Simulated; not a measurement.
# N6Sc2Al6, BLYP: a self-consistent calculation at fixed positions

Program: an electronic-structure code (development build), plane waves with its own PAW datasets. The cell is a known structure type with other elements put in, then strained and with its atoms displaced. It was generated, and needn't be a real material.

## Input

Lengths are in Å, energies in eV and positions fractional. Keys for the starting density, mixing and convergence are left out.

```yaml
crystal:
  lattice:
    - [3.368762, 0.056063, -0.014925]
    - [-1.635829, 3.024049, 0.001614]
    - [-0.07463, -0.033768, 16.81979]
  atoms:
    - { symbol: "N", position: [0.344514, 0.654652, 0.256224] }
    - { symbol: "N", position: [0.680942, 0.352287, 0.752577] }
    - { symbol: "N", position: [0.321079, 0.65786, 0.582054] }
    - { symbol: "N", position: [0.648881, 0.399138, 0.091598] }
    - { symbol: "N", position: [0.298789, 0.594902, 0.918191] }
    - { symbol: "N", position: [0.690523, 0.381635, 0.421064] }
    - { symbol: Sc, position: [0.970669, 0.939377, 0.996227] }
    - { symbol: Sc, position: [0.965585, 0.991778, 0.504869] }
    - { symbol: Al, position: [0.351895, 0.627119, 0.13422] }
    - { symbol: Al, position: [0.606717, 0.316632, 0.61774] }
    - { symbol: Al, position: [0.309553, 0.631495, 0.369448] }
    - { symbol: Al, position: [0.649519, 0.317471, 0.879432] }
    - { symbol: Al, position: [0.348339, 0.686525, 0.741785] }
    - { symbol: Al, position: [0.705063, 0.378741, 0.251677] }
kpoints:
  mp_grid: { grid: [6, 6, 1], shift: [0.5, 0.0, 0.0] }
magnetization:
  spin_polarized: false
scf:
  occupations: { method: fermi_dirac }
  lower_state_search: "off"
hamiltonian:
  pseudopotentials: { kind: paw }
  xc: blyp
basis:
  ecutwfc: 420
```

## Result

- Free energy: -9846.4417 eV per cell, -703.3173 eV per atom (its zero depends on the PAW datasets)
- Energy extrapolated to zero smearing: -9846.3226 eV per cell
- Valence electrons: 70
- k-points at the start of the run: 18
- Spin: not polarised

Electrons near each atom are the smooth valence density's integral over a sphere (radii in Å: N 1.02, Sc 1.40, Al 1.40). The spheres may overlap, only waves up to 11 Å⁻¹ are summed, and the values aren't ionic charges.

| Atom | Electrons |
|---|---|
| N 1 | 5.13 |
| N 2 | 4.97 |
| N 3 | 4.91 |
| N 4 | 4.92 |
| N 5 | 4.90 |
| N 6 | 4.83 |
| Sc 7 | 9.78 |
| Sc 8 | 9.85 |
| Al 9 | 3.02 |
| Al 10 | 2.62 |
| Al 11 | 2.66 |
| Al 12 | 2.59 |
| Al 13 | 2.54 |
| Al 14 | 2.83 |

Long-wave Fourier components of the smooth valence density, as its integral over the cell times exp(-iG·r), in electrons:

| h k l | d, Å | Re | Im |
|---|---|---|---|
| 0 0 1 | 16.819 | -0.57 | 0.07 |
| 0 0 2 | 8.410 | 15.3 | -0.18 |
| 0 0 3 | 5.606 | -0.53 | 2.26 |
| 0 0 4 | 4.205 | 13.4 | -0.17 |
| 0 0 5 | 3.364 | -1.23 | 3.26 |
| 0 1 0 | 3.051 | -3.69 | 3.11 |
| 0 1 -1 | 3.004 | -2.67 | 0.30 |
| 0 1 1 | 3.000 | -0.14 | 2.48 |
| 1 0 0 | 2.990 | 1.63 | 2.48 |
| 1 0 -1 | 2.948 | -0.13 | -1.61 |
| 1 0 1 | 2.939 | -0.20 | 0.51 |
| 1 -1 0 | 2.909 | 4.53 | -0.50 |
| 0 1 -2 | 2.871 | 10.7 | 3.40 |
| 1 -1 -1 | 2.869 | 1.64 | -1.28 |

This state isn't known to be the ground state.
